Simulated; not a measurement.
# Ho4In2Ge4, a composed functional: a self-consistent calculation at fixed positions

Program: an electronic-structure code (development build), plane waves with its own PAW datasets. The cell is a known structure type with other elements put in, at an estimated volume. It was generated, and needn't be a real material.

## Input

Lengths are in Å, energies in eV and positions fractional. Keys for the starting density, mixing and convergence are left out.

```yaml
crystal:
  lattice:
    - [7.171119, 0.0, 0.0]
    - [0.0, 7.171119, 0.0]
    - [0.0, 0.0, 4.114478]
  atoms:
    - { symbol: Ho, position: [0.17836, 0.67836, 0.5] }
    - { symbol: Ho, position: [0.32164, 0.17836, 0.5] }
    - { symbol: Ho, position: [0.82164, 0.32164, 0.5] }
    - { symbol: Ho, position: [0.67836, 0.82164, 0.5] }
    - { symbol: In, position: [0.0, 0.0, 0.0] }
    - { symbol: In, position: [0.5, 0.5, 0.0] }
    - { symbol: Ge, position: [0.37868, 0.87868, 0.0] }
    - { symbol: Ge, position: [0.12132, 0.37868, 0.0] }
    - { symbol: Ge, position: [0.62132, 0.12132, 0.0] }
    - { symbol: Ge, position: [0.87868, 0.62132, 0.0] }
kpoints:
  mp_grid: { grid: [3, 3, 5], shift: [0.5, 0.5, 0.0] }
magnetization:
  spin_polarized: false
scf:
  occupations: { method: fermi_dirac, width: 0.0352 }
  lower_state_search: "off"
hamiltonian:
  pseudopotentials: { kind: paw }
  xc: { exchange: { pbe: 0.2, b88: 0.8 }, correlation: pbe }
basis:
  ecutwfc: 420
```

## Result

- Free energy: -73813.3163 eV per cell, -7381.3316 eV per atom (its zero depends on the PAW datasets)
- Energy extrapolated to zero smearing: -73813.0080 eV per cell
- Valence electrons: 166
- k-points at the start of the run: 9
- Spin: not polarised

Electrons near each atom are the smooth valence density's integral over a sphere (radii in Å: Ho 1.40, In 1.40, Ge 1.40). The spheres may overlap, only waves up to 11 Å⁻¹ are summed, and the values aren't ionic charges.

| Atom | Electrons |
|---|---|
| Ho 1 | 19.04 |
| Ho 2 | 19.04 |
| Ho 3 | 19.04 |
| Ho 4 | 19.04 |
| In 5 | 11.51 |
| In 6 | 11.51 |
| Ge 7 | 13.17 |
| Ge 8 | 13.17 |
| Ge 9 | 13.17 |
| Ge 10 | 13.17 |

Long-wave Fourier components of the smooth valence density, as its integral over the cell times exp(-iG·r), in electrons:

| h k l | d, Å | Re | Im |
|---|---|---|---|
| 1 1 0 | 5.071 | -17.7 | 0.00 |
| 1 -1 0 | 5.071 | -17.7 | 0.00 |
| 0 0 1 | 4.114 | -0.94 | 0.00 |
| 0 2 0 | 3.586 | -18.3 | 0.00 |
| 2 0 0 | 3.586 | -18.3 | 0.00 |
| 1 2 0 | 3.207 | -12.1 | 0.00 |
| 1 -2 0 | 3.207 | 12.1 | 0.00 |
| 2 1 0 | 3.207 | 12.1 | 0.00 |
| 2 -1 0 | 3.207 | -12.1 | 0.00 |
| 1 1 1 | 3.195 | 5.67 | 0.00 |
| 1 1 -1 | 3.195 | 5.67 | 0.00 |
| 1 -1 1 | 3.195 | 5.67 | 0.00 |
| 1 -1 -1 | 3.195 | 5.67 | 0.00 |
| 0 2 1 | 2.703 | 46.5 | 0.00 |

This state isn't known to be the ground state.
